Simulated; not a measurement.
# Tl3AsSe3, r2SCAN: a self-consistent calculation at fixed positions

Program: an electronic-structure code (development build), plane waves with its own PAW datasets. The cell is a known structure type with other elements put in, then strained and with its atoms displaced. It was generated, and needn't be a real material.

## Input

Lengths are in Å, energies in eV and positions fractional. Keys for the starting density, mixing and convergence are left out.

```yaml
crystal:
  lattice:
    - [6.309434, -0.021401, 0.041695]
    - [-1.745934, 6.113521, -0.018201]
    - [-1.680444, -2.299242, 5.580462]
  atoms:
    - { symbol: Tl, position: [0.024793, 0.021056, 0.66225] }
    - { symbol: Tl, position: [0.6041, 0.035266, 0.002682] }
    - { symbol: Tl, position: [0.987224, 0.610363, 0.008983] }
    - { symbol: As, position: [0.46967, 0.474955, 0.429128] }
    - { symbol: Se, position: [0.451059, 0.460251, 0.074163] }
    - { symbol: Se, position: [0.049346, 0.402982, 0.399683] }
    - { symbol: Se, position: [0.444856, 0.084592, 0.434337] }
kpoints:
  mp_grid: { grid: [3, 3, 3], shift: [0.0, 0.0, 0.0] }
magnetization:
  spin_polarized: false
scf:
  occupations: { method: fermi_dirac, width: 0.0404 }
  lower_state_search: "off"
hamiltonian:
  pseudopotentials: { kind: paw }
  xc: r2scan
basis:
  ecutwfc: 500
```

## Result

- Free energy: -55676.8944 eV per cell, -7953.8421 eV per atom (its zero depends on the PAW datasets)
- Energy extrapolated to zero smearing: -55676.8944 eV per cell
- Valence electrons: 102
- k-points at the start of the run: 14
- Spin: not polarised

Electrons near each atom are the smooth valence density's integral over a sphere (radii in Å: Tl 1.40, As 1.40, Se 1.40). The spheres may overlap, only waves up to 11 Å⁻¹ are summed, and the values aren't ionic charges.

| Atom | Electrons |
|---|---|
| Tl 1 | 11.15 |
| Tl 2 | 11.20 |
| Tl 3 | 11.15 |
| As 4 | 14.15 |
| Se 5 | 15.20 |
| Se 6 | 14.96 |
| Se 7 | 14.96 |

Long-wave Fourier components of the smooth valence density, as the integral over the cell of the density times exp(-iG·r), in electrons:

| h k l | d, Å | Re | Im |
|---|---|---|---|
| 0 1 0 | 5.644 | -13.4 | -17.8 |
| 1 0 0 | 5.635 | -13.7 | -10.3 |
| 0 0 1 | 5.589 | -8.10 | -17.8 |
| 1 -1 0 | 5.062 | 2.90 | -1.46 |
| 0 1 -1 | 5.052 | 2.90 | -5.57 |
| 1 0 -1 | 4.992 | 3.37 | -2.83 |
| 1 -1 1 | 3.775 | -1.63 | 3.67 |
| 1 1 -1 | 3.749 | -1.75 | 5.90 |
| 1 -1 -1 | 3.730 | -6.28 | -5.95 |
| 1 1 0 | 3.395 | -6.76 | 16.7 |
| 1 0 1 | 3.393 | -7.05 | 24.7 |
| 0 1 1 | 3.378 | -11.8 | 31.5 |
| 0 2 -1 | 3.027 | -10.9 | 0.86 |
| 1 -2 0 | 3.024 | -21.2 | -9.25 |

This state isn't known to be the ground state.
